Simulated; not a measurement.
# Br2Ni2Ga4, r2SCAN: a self-consistent calculation at fixed positions

Program: an electronic-structure code (development build), plane waves with its own PAW datasets. The cell is a known structure type with other elements put in, at an estimated volume. It was generated, and needn't be a real material.

## Input

Lengths are in Å, energies in eV and positions fractional. Keys for the starting density, mixing and convergence are left out.

```yaml
crystal:
  lattice:
    - [4.186565, 0.0, 0.0]
    - [2.093282, -5.346387, 0.0]
    - [0.0, 0.0, -7.180034]
  atoms:
    - { symbol: Br, position: [0.4421, 0.1158, 0.25] }
    - { symbol: Br, position: [0.5579, 0.8842, 0.75] }
    - { symbol: Ni, position: [0.2814, 0.4372, 0.75] }
    - { symbol: Ni, position: [0.7186, 0.5628, 0.25] }
    - { symbol: Ga, position: [0.1608, 0.6784, 0.4432] }
    - { symbol: Ga, position: [0.8392, 0.3216, 0.9432] }
    - { symbol: Ga, position: [0.8392, 0.3216, 0.5568] }
    - { symbol: Ga, position: [0.1608, 0.6784, 0.0568] }
kpoints:
  mp_grid: { grid: [5, 4, 3], shift: [0.5, 0.5, 0.0] }
magnetization:
  spin_polarized: false
scf:
  occupations: { method: fermi_dirac, width: 0.0875 }
  lower_state_search: "off"
hamiltonian:
  pseudopotentials: { kind: paw }
  xc: r2scan
basis:
  ecutwfc: 500
```

## Result

- Free energy: -32436.5383 eV per cell, -4054.5673 eV per atom (its zero depends on the PAW datasets)
- Energy extrapolated to zero smearing: -32436.4777 eV per cell
- Valence electrons: 102
- k-points at the start of the run: 20
- Spin: not polarised

Electrons near each atom are the smooth valence density's integral over a sphere (radii in Å: Br 1.40, Ni 1.38, Ga 1.40). The spheres may overlap, only waves up to 11 Å⁻¹ are summed, and the values aren't ionic charges.

| Atom | Electrons |
|---|---|
| Br 1 | 6.04 |
| Br 2 | 6.04 |
| Ni 3 | 17.56 |
| Ni 4 | 17.56 |
| Ga 5 | 11.82 |
| Ga 6 | 11.82 |
| Ga 7 | 11.82 |
| Ga 8 | 11.82 |

Long-wave Fourier components of the smooth valence density, as its integral over the cell times exp(-iG·r), in electrons:

| h k l | d, Å | Re | Im |
|---|---|---|---|
| 0 1 0 | 5.346 | -42.0 | 0.00 |
| 0 1 1 | 4.288 | 19.2 | 0.00 |
| 0 1 -1 | 4.288 | -19.2 | 0.00 |
| 1 0 0 | 3.898 | 7.87 | 0.00 |
| 1 1 0 | 3.898 | 7.87 | 0.00 |
| 0 0 2 | 3.590 | -7.25 | 0.00 |
| 1 0 1 | 3.426 | 14.4 | 0.00 |
| 1 0 -1 | 3.426 | -14.4 | 0.00 |
| 1 1 1 | 3.426 | -14.4 | 0.00 |
| 1 1 -1 | 3.426 | 14.4 | 0.00 |
| 0 1 2 | 2.980 | 8.88 | 0.00 |
| 0 1 -2 | 2.980 | 8.88 | 0.00 |
| 1 -1 0 | 2.714 | -21.9 | 0.00 |
| 1 2 0 | 2.714 | -21.9 | 0.00 |

This state isn't known to be the ground state.
